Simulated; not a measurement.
# Ta10Ge6, PBE: a self-consistent calculation at fixed positions

Program: an electronic-structure code (development build), plane waves with its own PAW datasets. The cell is a known structure type with other elements put in, at an estimated volume. It was generated, and needn't be a real material.

## Input

Lengths are in Å, energies in eV and positions fractional. Keys for the starting density, mixing and convergence are left out.

```yaml
crystal:
  lattice:
    - [7.587375, 0.0, 0.0]
    - [-3.793687, 6.570862, 0.0]
    - [0.0, 0.0, 5.174679]
  atoms:
    - { symbol: Ta, position: [0.3333, 0.6667, 0.0] }
    - { symbol: Ta, position: [0.6666, 0.3333, 0.5] }
    - { symbol: Ta, position: [0.6667, 0.3333, 0.0] }
    - { symbol: Ta, position: [0.3334, 0.6667, 0.5] }
    - { symbol: Ge, position: [0.61, 0.0, 0.25] }
    - { symbol: Ge, position: [0.61, 0.61, 0.75] }
    - { symbol: Ge, position: [0.0, 0.61, 0.25] }
    - { symbol: Ge, position: [0.39, 0.0, 0.75] }
    - { symbol: Ge, position: [0.39, 0.39, 0.25] }
    - { symbol: Ge, position: [0.0, 0.39, 0.75] }
    - { symbol: Ta, position: [0.25, 0.0, 0.25] }
    - { symbol: Ta, position: [0.25, 0.25, 0.75] }
    - { symbol: Ta, position: [0.0, 0.25, 0.25] }
    - { symbol: Ta, position: [0.75, 0.0, 0.75] }
    - { symbol: Ta, position: [0.75, 0.75, 0.25] }
    - { symbol: Ta, position: [0.0, 0.75, 0.75] }
kpoints:
  mp_grid: { grid: [3, 3, 4], shift: [0.0, 0.0, 0.0] }
magnetization:
  spin_polarized: false
scf:
  occupations: { method: gaussian, width: 0.0519 }
  lower_state_search: "off"
hamiltonian:
  pseudopotentials: { kind: paw }
  xc: pbe
basis:
  ecutwfc: 420
```

## Result

- Free energy: -125096.2368 eV per cell, -7818.5148 eV per atom (its zero depends on the PAW datasets)
- Energy extrapolated to zero smearing: -125096.2294 eV per cell
- Valence electrons: 214
- k-points at the start of the run: 14
- Spin: not polarised

Electrons near each atom are the smooth valence density's integral over a sphere (radii in Å: Ta 1.40, Ge 1.40). The spheres may overlap, only waves up to 11 Å⁻¹ are summed, and the values aren't ionic charges.

| Atom | Electrons |
|---|---|
| Ta 1 | 11.69 |
| Ta 2 | 11.69 |
| Ta 3 | 11.69 |
| Ta 4 | 11.69 |
| Ge 5 | 13.59 |
| Ge 6 | 13.59 |
| Ge 7 | 13.59 |
| Ge 8 | 13.59 |
| Ge 9 | 13.59 |
| Ge 10 | 13.59 |
| Ta 11 | 11.23 |
| Ta 12 | 11.23 |
| Ta 13 | 11.23 |
| Ta 14 | 11.23 |
| Ta 15 | 11.23 |
| Ta 16 | 11.23 |

Long-wave Fourier components of the smooth valence density, as its integral over the cell times exp(-iG·r), in electrons:

| h k l | d, Å | Re | Im |
|---|---|---|---|
| 0 1 0 | 6.571 | -13.8 | 0.00 |
| 1 0 0 | 6.571 | -13.8 | 0.00 |
| 1 -1 0 | 6.571 | -13.8 | 0.00 |
| 1 -2 0 | 3.794 | -12.6 | 0.00 |
| 1 1 0 | 3.794 | -12.6 | 0.00 |
| 2 -1 0 | 3.794 | -12.6 | 0.00 |
| 0 2 0 | 3.285 | -1.20 | 0.00 |
| 2 0 0 | 3.285 | -1.19 | 0.00 |
| 2 -2 0 | 3.285 | -1.19 | 0.00 |
| 1 1 1 | 3.060 | 17.4 | 0.00 |
| 1 1 -1 | 3.060 | -17.4 | 0.00 |
| 1 -2 1 | 3.060 | 17.4 | 0.00 |
| 1 -2 -1 | 3.060 | -17.4 | 0.00 |
| 2 -1 1 | 3.060 | -17.4 | 0.00 |

This state isn't known to be the ground state.
